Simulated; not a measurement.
# Ru2N4C, a composed functional: a self-consistent calculation at fixed positions

Program: an electronic-structure code (development build), plane waves with its own PAW datasets. The cell is a crystal's, with a point defect. It was generated, and needn't be a real material.

## Input

Lengths are in Å, energies in eV and positions fractional. Keys for the starting density, mixing and convergence are left out.

```yaml
crystal:
  lattice:
    - [3.213494, 0.000933, -0.001693]
    - [-1.605939, 2.779353, -0.000653]
    - [-0.004977, -0.005091, 9.436216]
  atoms:
    - { symbol: Ru, position: [0.990074, 0.997893, 0.499344] }
    - { symbol: Ru, position: [0.008062, 0.00908, 0.000176] }
    - { symbol: "N", position: [0.669642, 0.331451, 0.382275] }
    - { symbol: "N", position: [0.339117, 0.675871, 0.884451] }
    - { symbol: "N", position: [0.661072, 0.330957, 0.119881] }
    - { symbol: "N", position: [0.335422, 0.664371, 0.619236] }
    - { symbol: C, position: [0.671439, 0.337573, 0.249147] }
kpoints:
  mp_grid: { grid: [5, 5, 1], shift: [0, 0, 0] }
magnetization:
  spin_polarized: false
scf:
  occupations: { method: fermi_dirac }
hamiltonian:
  pseudopotentials: { kind: paw }
  xc: { preset: r2scan0, exx: 0.086 }
basis:
  ecutwfc: 500
```

## Result

The hybrid ran on the mesh above. Its free energy and density were then corrected to a 6×6×2 mesh, by adding the change that an r2SCAN run showed between the two meshes.

- Free energy: -13563.7125 eV per cell, -1937.6732 eV per atom (its zero depends on the PAW datasets)
- Valence electrons: 56
- k-points at the start of the run: 13
- Spin: not polarised

Electrons near each atom are the smooth valence density's integral over a sphere (radii in Å: Ru 1.40, N 1.02, C 1.06). The spheres may overlap, only waves up to 11 Å⁻¹ are summed, and the values aren't ionic charges.

| Atom | Electrons |
|---|---|
| Ru 1 | 15.14 |
| Ru 2 | 15.16 |
| N 3 | 5.39 |
| N 4 | 4.54 |
| N 5 | 5.45 |
| N 6 | 4.51 |
| C 7 | 5.18 |

Long-wave Fourier components of the smooth valence density, as its integral over the cell times exp(-iG·r), in electrons:

| h k l | d, Å | Re | Im |
|---|---|---|---|
| 0 0 1 | 9.436 | 0.05 | -3.73 |
| 0 0 2 | 4.718 | 23.8 | 0.02 |
| 0 0 3 | 3.145 | 0.06 | 2.05 |
| 1 0 0 | 2.783 | 10.4 | 2.07 |
| 1 -1 0 | 2.781 | 10.6 | -1.35 |
| 0 1 0 | 2.780 | 10.7 | -2.23 |
| 1 0 -1 | 2.670 | -8.70 | -1.98 |
| 1 -1 -1 | 2.668 | 8.57 | -1.48 |
| 1 0 1 | 2.668 | 8.40 | -0.16 |
| 1 -1 1 | 2.668 | -8.59 | 0.61 |
| 0 1 -1 | 2.667 | 8.75 | -1.55 |
| 0 1 1 | 2.666 | -8.50 | 0.60 |
| 1 0 -2 | 2.398 | 15.4 | -1.66 |
| 1 -1 -2 | 2.397 | 15.4 | 2.17 |

This state isn't known to be the ground state.
